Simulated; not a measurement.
# Ni4As8, PBE: a self-consistent calculation at fixed positions

Program: an electronic-structure code (development build), plane waves with its own PAW datasets. The cell is a known structure type with other elements put in, at an estimated volume. It was generated, and needn't be a real material.

## Input

Lengths are in Å, energies in eV and positions fractional. Keys for the starting density, mixing and convergence are left out.

```yaml
crystal:
  lattice:
    - [5.750299, 0.0, 0.0]
    - [0.0, 5.750299, 0.0]
    - [0.0, 0.0, 5.750299]
  atoms:
    - { symbol: Ni, position: [0.0, 0.0, 0.0] }
    - { symbol: Ni, position: [0.5, 0.0, 0.5] }
    - { symbol: Ni, position: [0.5, 0.5, 0.0] }
    - { symbol: Ni, position: [0.0, 0.5, 0.5] }
    - { symbol: As, position: [0.88454, 0.38454, 0.11546] }
    - { symbol: As, position: [0.61546, 0.61546, 0.61546] }
    - { symbol: As, position: [0.38454, 0.11546, 0.88454] }
    - { symbol: As, position: [0.11546, 0.88454, 0.38454] }
    - { symbol: As, position: [0.11546, 0.61546, 0.88454] }
    - { symbol: As, position: [0.38454, 0.38454, 0.38454] }
    - { symbol: As, position: [0.61546, 0.88454, 0.11546] }
    - { symbol: As, position: [0.88454, 0.11546, 0.61546] }
kpoints:
  mp_grid: { grid: [3, 3, 3], shift: [0.0, 0.0, 0.0] }
magnetization:
  spin_polarized: false
scf:
  occupations: { method: cold, width: 0.0258 }
  lower_state_search: "off"
hamiltonian:
  pseudopotentials: { kind: paw }
  xc: pbe
basis:
  ecutwfc: 420
```

## Result

- Free energy: -62210.2785 eV per cell, -5184.1899 eV per atom (its zero depends on the PAW datasets)
- Energy extrapolated to zero smearing: -62210.2779 eV per cell
- Valence electrons: 192
- k-points at the start of the run: 4
- Spin: not polarised

Electrons near each atom are the smooth valence density's integral over a sphere (radii in Å: Ni 1.38, As 1.40). The spheres may overlap, only waves up to 11 Å⁻¹ are summed, and the values aren't ionic charges.

| Atom | Electrons |
|---|---|
| Ni 1 | 18.02 |
| Ni 2 | 18.02 |
| Ni 3 | 18.02 |
| Ni 4 | 18.02 |
| As 5 | 14.26 |
| As 6 | 14.26 |
| As 7 | 14.26 |
| As 8 | 14.26 |
| As 9 | 14.26 |
| As 10 | 14.26 |
| As 11 | 14.26 |
| As 12 | 14.26 |

Long-wave Fourier components of the smooth valence density, as the integral over the cell of the density times exp(-iG·r), in electrons:

| h k l | d, Å | Re | Im |
|---|---|---|---|
| 1 1 1 | 3.320 | 21.2 | 0.00 |
| 1 1 -1 | 3.320 | 21.2 | 0.00 |
| 1 -1 1 | 3.320 | 21.2 | 0.00 |
| 1 -1 -1 | 3.320 | 21.2 | 0.00 |
| 0 0 2 | 2.875 | 62.7 | 0.00 |
| 0 2 0 | 2.875 | 62.7 | 0.00 |
| 2 0 0 | 2.875 | 62.7 | 0.00 |
| 0 2 1 | 2.572 | 47.3 | 0.00 |
| 0 2 -1 | 2.572 | -47.3 | 0.00 |
| 1 0 2 | 2.572 | 47.3 | 0.00 |
| 1 0 -2 | 2.572 | -47.3 | 0.00 |
| 2 1 0 | 2.572 | 47.3 | 0.00 |
| 2 -1 0 | 2.572 | -47.3 | 0.00 |
| 1 1 2 | 2.348 | -32.8 | 0.00 |

This state isn't known to be the ground state. Spin polarisation was switched off, and a magnetic state may lie much lower.
